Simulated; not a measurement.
# Be9O9, r2SCAN +U: a self-consistent calculation at fixed positions

Program: an electronic-structure code (development build), plane waves with its own PAW datasets. The cell is a slab in vacuum. It was generated, and needn't be a real material.

## Input

Lengths are in Å, energies in eV and positions fractional. Keys for the starting density, mixing and convergence are left out.

```yaml
crystal:
  lattice:
    - [7.99786307, 0.0, 0.0]
    - [-3.99893154, 6.9263526, 0.0]
    - [0.0, 0.0, 12.0]
  atoms:
    - { symbol: Be, position: [0.013099845, 0.006549922, 0.5] }
    - { symbol: Be, position: [0.0, 0.333333333, 0.5] }
    - { symbol: Be, position: [0.0, 0.666666667, 0.5] }
    - { symbol: Be, position: [0.333333333, 0.0, 0.5] }
    - { symbol: Be, position: [0.333333333, 0.333333333, 0.5] }
    - { symbol: Be, position: [0.333333333, 0.666666667, 0.5] }
    - { symbol: Be, position: [0.660116744, 0.006549922, 0.5] }
    - { symbol: Be, position: [0.666666667, 0.333333333, 0.5] }
    - { symbol: Be, position: [0.660116744, 0.653566822, 0.5] }
    - { symbol: O, position: [0.111111111, 0.222222222, 0.5] }
    - { symbol: O, position: [0.111111111, 0.555555556, 0.5] }
    - { symbol: O, position: [0.111111111, 0.888888889, 0.5] }
    - { symbol: O, position: [0.444444444, 0.222222222, 0.5] }
    - { symbol: O, position: [0.444444444, 0.555555556, 0.5] }
    - { symbol: O, position: [0.444444444, 0.888888889, 0.5] }
    - { symbol: O, position: [0.777777778, 0.222222222, 0.5] }
    - { symbol: O, position: [0.777777778, 0.555555556, 0.5] }
    - { symbol: O, position: [0.777777778, 0.888888889, 0.5], spin: 1.0 }
kpoints:
  mp_grid: { grid: [3, 3, 1], shift: [0.0, 0.0, 0.0] }
magnetization:
  spin_polarized: true
scf:
  occupations: { method: fermi_dirac, width: 0.0732 }
hamiltonian:
  pseudopotentials: { kind: paw }
  xc: r2scan
  hubbard:
    projectors: all-electron-ortho-atomic
    sites: [{ species: O, l: p, u_eff: 6.96 }]
basis:
  ecutwfc: 500
total_charge: 1
```

## Result

- Free energy: -5968.2357 eV per cell, -331.5687 eV per atom (its zero depends on the PAW datasets)
- Energy extrapolated to zero smearing: -5968.2357 eV per cell
- Valence electrons: 71
- k-points at the start of the run: 3
- Spin: collinear
- Total spin moment of the cell: about 1.0 μB

Electrons near each atom are the smooth valence density's integral over a sphere (radii in Å: Be 1.31, O 0.95). The spheres may overlap, only waves up to 11 Å⁻¹ are summed, and the values aren't ionic charges. The spin moments are the program's own, from other spheres that don't overlap.

| Atom | Electrons | Spin moment, μB |
|---|---|---|
| Be 1 | 4.74 | 0.00 |
| Be 2 | 4.72 | 0.00 |
| Be 3 | 4.72 | 0.00 |
| Be 4 | 4.71 | 0.00 |
| Be 5 | 4.71 | 0.00 |
| Be 6 | 4.72 | 0.00 |
| Be 7 | 4.74 | 0.00 |
| Be 8 | 4.71 | 0.00 |
| Be 9 | 4.74 | 0.00 |
| O 10 | 6.04 | 0.00 |
| O 11 | 6.02 | 0.00 |
| O 12 | 6.04 | 0.00 |
| O 13 | 6.03 | 0.00 |
| O 14 | 6.04 | 0.00 |
| O 15 | 6.04 | 0.00 |
| O 16 | 6.04 | 0.00 |
| O 17 | 6.04 | 0.00 |
| O 18 | 5.62 | 0.68 |

Long-wave Fourier components of the smooth valence density, as its integral over the cell times exp(-iG·r), in electrons:

| h k l | d, Å | Re | Im |
|---|---|---|---|
| 0 0 1 | 12.000 | -69.0 | 0.00 |
| 0 1 0 | 6.926 | -0.47 | -0.47 |
| 1 0 0 | 6.926 | -0.17 | -0.65 |
| 1 -1 0 | 6.926 | -0.47 | -0.47 |
| 0 0 2 | 6.000 | 63.4 | 0.00 |
| 0 1 1 | 5.999 | 0.43 | 0.44 |
| 0 1 -1 | 5.999 | 0.43 | 0.44 |
| 1 0 1 | 5.999 | 0.16 | 0.59 |
| 1 0 -1 | 5.999 | 0.16 | 0.59 |
| 1 -1 1 | 5.999 | 0.43 | 0.44 |
| 1 -1 -1 | 5.999 | 0.43 | 0.44 |
| 0 1 2 | 4.535 | -0.32 | -0.34 |
| 0 1 -2 | 4.535 | -0.32 | -0.34 |
| 1 0 2 | 4.535 | -0.13 | -0.45 |

This state isn't known to be the ground state.
